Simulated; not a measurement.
# Mg2As2Na2, r2SCAN: a self-consistent calculation at fixed positions

Program: an electronic-structure code (development build), plane waves with its own PAW datasets. The cell is a crystal's, with a point defect. It was generated, and needn't be a real material.

## Input

Lengths are in Å, energies in eV and positions fractional. Keys for the starting density, mixing and convergence are left out.

```yaml
crystal:
  lattice:
    - [4.458103, -0.00187, 0.00544]
    - [-0.00187, 4.469467, 0.008648]
    - [0.008782, 0.01396, 7.219742]
  atoms:
    - { symbol: Mg, position: [0.251227, 0.211376, 0.252702] }
    - { symbol: As, position: [0.766476, 0.726418, 0.799061] }
    - { symbol: Mg, position: [0.742811, 0.280668, 0.020934] }
    - { symbol: As, position: [0.254185, 0.755103, 0.996921] }
    - { symbol: Na, position: [0.177276, 0.233118, 0.625468] }
    - { symbol: Na, position: [0.741002, 0.733613, 0.367941] }
kpoints:
  mp_grid: { grid: [4, 4, 3], shift: [0.5, 0.5, 0.0] }
magnetization:
  spin_polarized: false
scf:
  occupations: { method: fermi_dirac, width: 0.0603 }
  lower_state_search: "off"
hamiltonian:
  pseudopotentials: { kind: paw }
  xc: r2scan
basis:
  ecutwfc: 500
```

## Result

- Free energy: -16559.6772 eV per cell, -2759.9462 eV per atom (its zero depends on the PAW datasets)
- Energy extrapolated to zero smearing: -16559.6746 eV per cell
- Valence electrons: 68
- k-points at the start of the run: 24
- Spin: not polarised

Electrons near each atom are the smooth valence density's integral over a sphere (radii in Å: Mg 1.40, As 1.40, Na 1.40). The spheres may overlap, only waves up to 11 Å⁻¹ are summed, and the values aren't ionic charges.

| Atom | Electrons |
|---|---|
| Mg 1 | 8.96 |
| As 2 | 14.05 |
| Mg 3 | 8.93 |
| As 4 | 13.99 |
| Na 5 | 8.27 |
| Na 6 | 8.27 |

Long-wave Fourier components of the smooth valence density, as the integral over the cell of the density times exp(-iG·r), in electrons:

| h k l | d, Å | Re | Im |
|---|---|---|---|
| 0 0 1 | 7.220 | 15.5 | 2.82 |
| 0 1 0 | 4.469 | -0.99 | 8.38 |
| 1 0 0 | 4.458 | 3.44 | 0.79 |
| 0 1 1 | 3.807 | -11.1 | 5.57 |
| 1 0 1 | 3.797 | -9.88 | 3.30 |
| 0 1 -1 | 3.794 | 7.63 | 9.97 |
| 1 0 -1 | 3.789 | 5.34 | -4.32 |
| 0 0 2 | 3.610 | 0.97 | 5.17 |
| 1 -1 0 | 3.158 | 12.7 | -4.17 |
| 1 1 0 | 3.155 | -12.3 | -8.52 |
| 1 1 1 | 2.896 | 22.4 | -1.07 |
| 1 -1 -1 | 2.894 | -21.1 | -6.39 |
| 1 -1 1 | 2.892 | -23.9 | -1.20 |
| 1 1 -1 | 2.886 | 21.6 | 3.93 |

This state isn't known to be the ground state.
